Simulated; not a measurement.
# HgAs2Bi6, r2SCAN with spin-orbit coupling: a self-consistent calculation at fixed positions

Program: an electronic-structure code (development build), plane waves with its own PAW datasets. The cell is a known structure type with other elements put in, at an estimated volume. It was generated, and needn't be a real material.

## Input

Lengths are in Å, energies in eV and positions fractional. Keys for the starting density, mixing and convergence are left out.

```yaml
crystal:
  lattice:
    - [6.45255, 0.0, 0.0]
    - [-3.226275, 5.588077, 0.0]
    - [0.0, 0.0, 6.632283]
  atoms:
    - { symbol: Hg, position: [0.0, 0.0, 0.0] }
    - { symbol: As, position: [0.3333, 0.6667, 0.5] }
    - { symbol: As, position: [0.6667, 0.3333, 0.5] }
    - { symbol: Bi, position: [0.38, 0.0, 0.2955] }
    - { symbol: Bi, position: [0.0, 0.38, 0.2955] }
    - { symbol: Bi, position: [0.62, 0.62, 0.2955] }
    - { symbol: Bi, position: [0.0, 0.62, 0.7045] }
    - { symbol: Bi, position: [0.62, 0.0, 0.7045] }
    - { symbol: Bi, position: [0.38, 0.38, 0.7045] }
kpoints:
  mp_grid: { grid: [3, 3, 3], shift: [0.0, 0.0, 0.0] }
magnetization:
  noncollinear: true
  spin_orbit: true
scf:
  occupations: { method: fermi_dirac }
hamiltonian:
  pseudopotentials: { kind: paw_fr }
  xc: r2scan
basis:
  ecutwfc: 500
```

## Result

- Free energy: -97775.7360 eV per cell, -10863.9707 eV per atom (its zero depends on the PAW datasets)
- Energy extrapolated to zero smearing: -97775.6701 eV per cell
- Valence electrons: 140
- k-points at the start of the run: 10
- Spin: spinor wavefunctions, with every site's spin moment under 0.01 μB

Electrons near each atom are the smooth valence density's integral over a sphere (radii in Å: Hg 1.40, As 1.40, Bi 1.40). The spheres may overlap, only waves up to 11 Å⁻¹ are summed, and the values aren't ionic charges.

| Atom | Electrons |
|---|---|
| Hg 1 | 18.61 |
| As 2 | 15.27 |
| As 3 | 15.27 |
| Bi 4 | 13.17 |
| Bi 5 | 13.17 |
| Bi 6 | 13.17 |
| Bi 7 | 13.17 |
| Bi 8 | 13.17 |
| Bi 9 | 13.17 |

Long-wave Fourier components of the smooth valence density, as its integral over the cell times exp(-iG·r), in electrons:

| h k l | d, Å | Re | Im |
|---|---|---|---|
| 0 0 1 | 6.632 | -30.9 | 0.00 |
| 0 1 0 | 5.588 | -6.91 | 0.00 |
| 1 0 0 | 5.588 | -6.91 | 0.00 |
| 1 -1 0 | 5.588 | -6.92 | 0.00 |
| 0 1 1 | 4.273 | 30.4 | 0.00 |
| 0 1 -1 | 4.273 | 30.4 | 0.00 |
| 1 0 1 | 4.273 | 30.4 | 0.00 |
| 1 0 -1 | 4.273 | 30.4 | 0.00 |
| 1 -1 1 | 4.273 | 30.4 | 0.00 |
| 1 -1 -1 | 4.273 | 30.4 | 0.00 |
| 0 0 2 | 3.316 | -9.09 | 0.00 |
| 1 1 0 | 3.226 | 10.6 | 0.00 |
| 1 -2 0 | 3.226 | 10.6 | 0.00 |
| 2 -1 0 | 3.226 | 10.6 | 0.00 |

This state isn't known to be the ground state.
